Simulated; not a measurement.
# Pb2F6Cs2, r2SCAN: a self-consistent calculation at fixed positions

Program: an electronic-structure code (development build), plane waves with its own PAW datasets. The cell is strained, with displaced atoms. It was generated, and needn't be a real material.

## Input

Lengths are in Å, energies in eV and positions fractional. Keys for the starting density, mixing and convergence are left out.

```yaml
crystal:
  lattice:
    - [4.64569, 0.002073, -4.762543]
    - [0.047409, 4.868641, 0.045336]
    - [4.662269, 0.092744, 4.779122]
  atoms:
    - { symbol: Pb, position: [0.976239, 0.973297, 0.007891] }
    - { symbol: Pb, position: [0.501328, 0.013855, 0.511079] }
    - { symbol: F, position: [0.255399, 0.965766, 0.246353] }
    - { symbol: F, position: [0.747361, 0.961059, 0.78114] }
    - { symbol: F, position: [0.016316, 0.508352, 0.989268] }
    - { symbol: F, position: [0.497129, 0.501809, 0.488206] }
    - { symbol: F, position: [0.247198, 0.970835, 0.715198] }
    - { symbol: F, position: [0.731702, 0.995193, 0.270715] }
    - { symbol: Cs, position: [0.985436, 0.535116, 0.49028] }
    - { symbol: Cs, position: [0.524473, 0.52712, 0.006383] }
kpoints:
  mp_grid: { grid: [3, 4, 3], shift: [0.0, 0.5, 0.5] }
magnetization:
  spin_polarized: false
scf:
  occupations: { method: fermi_dirac }
  lower_state_search: "off"
hamiltonian:
  pseudopotentials: { kind: paw }
  xc: r2scan
basis:
  ecutwfc: 500
```

## Result

- Free energy: -40080.8966 eV per cell, -4008.0897 eV per atom (its zero depends on the PAW datasets)
- Energy extrapolated to zero smearing: -40080.8966 eV per cell
- Valence electrons: 88
- k-points at the start of the run: 18
- Spin: not polarised

Electrons near each atom are the smooth valence density's integral over a sphere (radii in Å: Pb 1.40, F 0.96, Cs 1.40). The spheres may overlap, only waves up to 11 Å⁻¹ are summed, and the values aren't ionic charges.

| Atom | Electrons |
|---|---|
| Pb 1 | 11.91 |
| Pb 2 | 11.92 |
| F 3 | 6.71 |
| F 4 | 6.76 |
| F 5 | 6.70 |
| F 6 | 6.70 |
| F 7 | 6.72 |
| F 8 | 6.73 |
| Cs 9 | 6.68 |
| Cs 10 | 6.68 |

Long-wave Fourier components of the smooth valence density, as the integral over the cell of the density times exp(-iG·r), in electrons:

| h k l | d, Å | Re | Im |
|---|---|---|---|
| 0 0 1 | 6.673 | -0.90 | -0.77 |
| 1 0 0 | 6.651 | -1.15 | 2.59 |
| 0 1 0 | 4.867 | 22.4 | 7.80 |
| 1 0 -1 | 4.770 | 22.6 | 2.38 |
| 1 0 1 | 4.653 | 22.7 | 3.40 |
| 0 1 1 | 3.985 | -1.82 | 2.74 |
| 1 1 0 | 3.930 | -0.66 | 3.78 |
| 1 -1 0 | 3.926 | -1.44 | -1.66 |
| 0 1 -1 | 3.882 | -0.07 | 2.08 |
| 1 -1 -1 | 3.439 | 12.8 | 2.84 |
| 1 1 1 | 3.397 | 11.4 | 0.09 |
| 1 1 -1 | 3.375 | 11.2 | 4.72 |
| 0 0 2 | 3.336 | 13.0 | 0.77 |
| 1 -1 1 | 3.331 | 12.4 | 3.79 |

This state isn't known to be the ground state.
